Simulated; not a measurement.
# In4Au2Ca2, r2SCAN: a self-consistent calculation at fixed positions

Program: an electronic-structure code (development build), plane waves with its own PAW datasets. The cell is strained, with displaced atoms. It was generated, and needn't be a real material.

## Input

Lengths are in Å, energies in eV and positions fractional. Keys for the starting density, mixing and convergence are left out.

```yaml
crystal:
  lattice:
    - [4.482948, 0.068312, 0.049035]
    - [2.161029, -5.197795, 0.032831]
    - [-0.08163, 0.011752, -8.126699]
  atoms:
    - { symbol: In, position: [0.296531, 0.278361, 0.930121] }
    - { symbol: In, position: [0.585732, 0.72509, 0.421485] }
    - { symbol: In, position: [0.609009, 0.672239, 0.073708] }
    - { symbol: In, position: [0.314482, 0.287665, 0.568861] }
    - { symbol: Au, position: [0.780107, 0.405916, 0.777689] }
    - { symbol: Au, position: [0.231195, 0.580849, 0.256904] }
    - { symbol: Ca, position: [0.0821, 0.837724, 0.756908] }
    - { symbol: Ca, position: [0.850765, 0.172639, 0.281598] }
kpoints:
  mp_grid: { grid: [4, 4, 3], shift: [0.0, 0.5, 0.0] }
magnetization:
  spin_polarized: false
scf:
  occupations: { method: fermi_dirac }
  lower_state_search: "off"
hamiltonian:
  pseudopotentials: { kind: paw }
  xc: r2scan
basis:
  ecutwfc: 500
```

## Result

- Free energy: -52420.3993 eV per cell, -6552.5499 eV per atom (its zero depends on the PAW datasets)
- Energy extrapolated to zero smearing: -52420.3519 eV per cell
- Valence electrons: 110
- k-points at the start of the run: 24
- Spin: not polarised

Electrons near each atom are the smooth valence density's integral over a sphere (radii in Å: In 1.40, Au 1.40, Ca 1.40). The spheres may overlap, only waves up to 11 Å⁻¹ are summed, and the values aren't ionic charges.

| Atom | Electrons |
|---|---|
| In 1 | 11.61 |
| In 2 | 11.65 |
| In 3 | 11.64 |
| In 4 | 11.51 |
| Au 5 | 18.05 |
| Au 6 | 18.14 |
| Ca 7 | 8.41 |
| Ca 8 | 8.45 |

Long-wave Fourier components of the smooth valence density, as its integral over the cell times exp(-iG·r), in electrons:

| h k l | d, Å | Re | Im |
|---|---|---|---|
| 0 0 1 | 8.125 | 1.05 | -0.98 |
| 0 1 0 | 5.230 | -30.6 | -2.32 |
| 0 1 -1 | 4.405 | -24.1 | -3.48 |
| 0 1 1 | 4.391 | 15.4 | 1.28 |
| 1 0 0 | 4.165 | -7.47 | -4.95 |
| 1 1 0 | 4.074 | 2.69 | -5.72 |
| 0 0 2 | 4.063 | -18.3 | 9.89 |
| 1 0 -1 | 3.734 | 8.24 | -4.51 |
| 1 0 1 | 3.679 | -5.64 | 9.39 |
| 1 1 -1 | 3.672 | -9.03 | 0.41 |
| 1 1 1 | 3.612 | 9.62 | -8.57 |
| 0 1 -2 | 3.214 | 7.31 | -0.35 |
| 0 1 2 | 3.203 | 12.5 | -1.97 |
| 1 0 -2 | 2.935 | -17.9 | -7.05 |

This state isn't known to be the ground state.
